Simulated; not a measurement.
# Al2Lu6, a composed functional: a self-consistent calculation at fixed positions

Program: an electronic-structure code (development build), plane waves with its own PAW datasets. The cell is a known structure type with other elements put in, at an estimated volume. It was generated, and needn't be a real material.

## Input

Lengths are in Å, energies in eV and positions fractional. Keys for the starting density, mixing and convergence are left out.

```yaml
crystal:
  lattice:
    - [6.493785, 0.0, 0.0]
    - [-3.246892, 5.623786, 0.0]
    - [0.0, 0.0, 5.025929]
  atoms:
    - { symbol: Al, position: [0.3333, 0.6667, 0.25] }
    - { symbol: Al, position: [0.6666, 0.3333, 0.75] }
    - { symbol: Lu, position: [0.8238, 0.6476, 0.25] }
    - { symbol: Lu, position: [0.1762, 0.8238, 0.75] }
    - { symbol: Lu, position: [0.3524, 0.1762, 0.25] }
    - { symbol: Lu, position: [0.1762, 0.3524, 0.75] }
    - { symbol: Lu, position: [0.8238, 0.1762, 0.25] }
    - { symbol: Lu, position: [0.6476, 0.8238, 0.75] }
kpoints:
  mp_grid: { grid: [3, 3, 4], shift: [0.0, 0.0, 0.5] }
magnetization:
  spin_polarized: false
scf:
  occupations: { method: cold, width: 0.0248 }
  lower_state_search: "off"
hamiltonian:
  pseudopotentials: { kind: paw }
  xc:
    exchange: { pbe: { weight: 1.0, kappa: 0.501, mu: 0.1425 } }
    correlation: lyp
basis:
  ecutwfc: 420
```

## Result

- Free energy: -88695.7282 eV per cell, -11086.9660 eV per atom (its zero depends on the PAW datasets)
- Energy extrapolated to zero smearing: -88695.7261 eV per cell
- Valence electrons: 156
- k-points at the start of the run: 8
- Spin: not polarised

Electrons near each atom are the smooth valence density's integral over a sphere (radii in Å: Al 1.40, Lu 1.40). The spheres may overlap, only waves up to 11 Å⁻¹ are summed, and the values aren't ionic charges.

| Atom | Electrons |
|---|---|
| Al 1 | 2.15 |
| Al 2 | 2.15 |
| Lu 3 | 23.06 |
| Lu 4 | 23.06 |
| Lu 5 | 23.06 |
| Lu 6 | 23.06 |
| Lu 7 | 23.06 |
| Lu 8 | 23.06 |

Long-wave Fourier components of the smooth valence density, as its integral over the cell times exp(-iG·r), in electrons:

| h k l | d, Å | Re | Im |
|---|---|---|---|
| 0 1 0 | 5.624 | 10.9 | 0.00 |
| 1 0 0 | 5.624 | 10.9 | 0.00 |
| 1 -1 0 | 5.624 | 10.9 | 0.00 |
| 0 1 1 | 3.748 | -36.1 | 0.00 |
| 0 1 -1 | 3.748 | 36.1 | 0.00 |
| 1 0 1 | 3.748 | 36.1 | 0.00 |
| 1 0 -1 | 3.748 | -36.1 | 0.00 |
| 1 -1 1 | 3.748 | -36.1 | 0.00 |
| 1 -1 -1 | 3.748 | 36.1 | 0.00 |
| 1 1 0 | 3.247 | -33.2 | 0.00 |
| 1 -2 0 | 3.247 | -33.2 | 0.00 |
| 2 -1 0 | 3.247 | -33.2 | 0.00 |
| 0 2 0 | 2.812 | -49.2 | 0.00 |
| 2 0 0 | 2.812 | -49.2 | 0.00 |

This state isn't known to be the ground state.
